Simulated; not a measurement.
# Y2Si2O8, PBE: a self-consistent calculation at fixed positions

Program: an electronic-structure code (development build), plane waves with its own PAW datasets. The cell is a known structure type with other elements put in, then strained and with its atoms displaced. It was generated, and needn't be a real material.

## Input

Lengths are in Å, energies in eV and positions fractional. Keys for the starting density, mixing and convergence are left out.

```yaml
crystal:
  lattice:
    - [5.193858, 0.000836, 0.001136]
    - [0.000861, 5.3505, -0.000612]
    - [-0.561431, -0.000661, 4.984361]
  atoms:
    - { symbol: "Y", position: [0.254144, 0.77205, 0.009483] }
    - { symbol: "Y", position: [0.743696, 0.238499, 0.006003] }
    - { symbol: Si, position: [0.257612, 0.299991, 0.490866] }
    - { symbol: Si, position: [0.771033, 0.697172, 0.487556] }
    - { symbol: O, position: [0.491295, 0.456643, 0.265118] }
    - { symbol: O, position: [0.009857, 0.451285, 0.725217] }
    - { symbol: O, position: [0.507916, 0.544565, 0.721743] }
    - { symbol: O, position: [0.000293, 0.540606, 0.267398] }
    - { symbol: O, position: [0.082722, 0.060855, 0.248973] }
    - { symbol: O, position: [0.411781, 0.069644, 0.733368] }
    - { symbol: O, position: [0.921378, 0.93142, 0.749998] }
    - { symbol: O, position: [0.578284, 0.92395, 0.246232] }
kpoints:
  mp_grid: { grid: [4, 4, 4], shift: [0.5, 0.0, 0.0] }
magnetization:
  spin_polarized: false
scf:
  occupations: { method: fermi_dirac }
  lower_state_search: "off"
hamiltonian:
  pseudopotentials: { kind: paw }
  xc: pbe
basis:
  ecutwfc: 420
```

## Result

- Free energy: -13516.5079 eV per cell, -1126.3757 eV per atom (its zero depends on the PAW datasets)
- Energy extrapolated to zero smearing: -13516.3420 eV per cell
- Valence electrons: 78
- k-points at the start of the run: 32
- Spin: not polarised

Electrons near each atom are the smooth valence density's integral over a sphere (radii in Å: Y 1.40, Si 1.40, O 0.95). The spheres may overlap, only waves up to 11 Å⁻¹ are summed, and the values aren't ionic charges.

| Atom | Electrons |
|---|---|
| Y 1 | 9.17 |
| Y 2 | 9.06 |
| Si 3 | 4.05 |
| Si 4 | 3.88 |
| O 5 | 5.68 |
| O 6 | 5.63 |
| O 7 | 5.61 |
| O 8 | 5.70 |
| O 9 | 5.67 |
| O 10 | 5.65 |
| O 11 | 5.62 |
| O 12 | 5.68 |

Long-wave Fourier components of the smooth valence density, as its integral over the cell times exp(-iG·r), in electrons:

| h k l | d, Å | Re | Im |
|---|---|---|---|
| 0 1 0 | 5.351 | -0.86 | 0.16 |
| 1 0 0 | 5.161 | -0.24 | -0.85 |
| 0 0 1 | 4.984 | 8.11 | -1.21 |
| 1 0 -1 | 3.804 | 0.06 | 0.09 |
| 1 1 0 | 3.715 | 6.04 | -0.53 |
| 1 -1 0 | 3.714 | -5.69 | -0.60 |
| 0 1 -1 | 3.647 | 3.73 | 0.12 |
| 0 1 1 | 3.647 | 5.06 | 0.33 |
| 1 0 1 | 3.401 | -0.30 | 0.60 |
| 1 1 -1 | 3.101 | 14.6 | 0.26 |
| 1 -1 -1 | 3.100 | -14.4 | -0.66 |
| 1 1 1 | 2.870 | 10.3 | -0.64 |
| 1 -1 1 | 2.870 | -9.40 | 0.62 |
| 0 2 0 | 2.675 | 14.8 | 1.37 |

This state isn't known to be the ground state.
